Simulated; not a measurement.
# Rb2As6N2, a composed functional: a self-consistent calculation at fixed positions

Program: an electronic-structure code (development build), plane waves with its own PAW datasets. The cell is a known structure type with other elements put in, at an estimated volume. It was generated, and needn't be a real material.

## Input

Lengths are in Å, energies in eV and positions fractional. Keys for the starting density, mixing and convergence are left out.

```yaml
crystal:
  lattice:
    - [6.6702, 0.0, 0.0]
    - [0.0, 6.098166, 0.0]
    - [0.0, 0.0, 5.647366]
  atoms:
    - { symbol: Rb, position: [0.0, 0.5, 0.6] }
    - { symbol: Rb, position: [0.5, 0.0, 0.4] }
    - { symbol: As, position: [0.0, 0.0, 0.26] }
    - { symbol: As, position: [0.5, 0.5, 0.74] }
    - { symbol: As, position: [0.19, 0.0, 0.87] }
    - { symbol: As, position: [0.81, 0.0, 0.87] }
    - { symbol: As, position: [0.69, 0.5, 0.13] }
    - { symbol: As, position: [0.31, 0.5, 0.13] }
    - { symbol: "N", position: [0.0, 0.0, 0.0] }
    - { symbol: "N", position: [0.5, 0.5, 0.0] }
kpoints:
  mp_grid: { grid: [2, 2, 2], shift: [0, 0, 0] }
magnetization:
  spin_polarized: false
scf:
  occupations: { method: cold, width: 0.0317 }
hamiltonian:
  pseudopotentials: { kind: paw }
  xc:
    exchange: hjs_pbesol
    correlation: pbesol
    exx: { coeff: 0.23, omega: 0.167 }
basis:
  ecutwfc: 420
```

## Result

The hybrid ran on the mesh above. Its free energy and density were then corrected to a 3×3×3 mesh, by adding the change that a PBEsol run showed between the two meshes.

- Free energy: -36153.0129 eV per cell, -3615.3013 eV per atom (its zero depends on the PAW datasets)
- Valence electrons: 118
- k-points at the start of the run: 8
- Spin: not polarised

Electrons near each atom are the smooth valence density's integral over a sphere (radii in Å: Rb 1.40, As 1.40, N 1.02). The spheres may overlap, only waves up to 11 Å⁻¹ are summed, and the values aren't ionic charges.

| Atom | Electrons |
|---|---|
| Rb 1 | 7.50 |
| Rb 2 | 7.50 |
| As 3 | 15.45 |
| As 4 | 15.45 |
| As 5 | 15.44 |
| As 6 | 15.44 |
| As 7 | 15.44 |
| As 8 | 15.44 |
| N 9 | 7.10 |
| N 10 | 7.10 |

Long-wave Fourier components of the smooth valence density, as its integral over the cell times exp(-iG·r), in electrons:

| h k l | d, Å | Re | Im |
|---|---|---|---|
| 0 0 1 | 5.647 | 31.8 | 0.00 |
| 1 1 0 | 4.501 | 38.7 | 0.00 |
| 1 -1 0 | 4.501 | 38.7 | 0.00 |
| 1 0 1 | 4.310 | 0.00 | -4.28 |
| 1 0 -1 | 4.310 | 0.00 | 4.28 |
| 0 1 1 | 4.144 | 0.00 | 4.10 |
| 0 1 -1 | 4.144 | 0.00 | -4.10 |
| 1 1 1 | 3.520 | 25.0 | 0.00 |
| 1 1 -1 | 3.520 | 25.0 | 0.00 |
| 1 -1 1 | 3.520 | 25.0 | 0.00 |
| 1 -1 -1 | 3.520 | 25.0 | 0.00 |
| 2 0 0 | 3.335 | 6.52 | 0.00 |
| 0 2 0 | 3.049 | 76.1 | 0.00 |
| 2 0 1 | 2.872 | -20.6 | 0.00 |

This state isn't known to be the ground state.
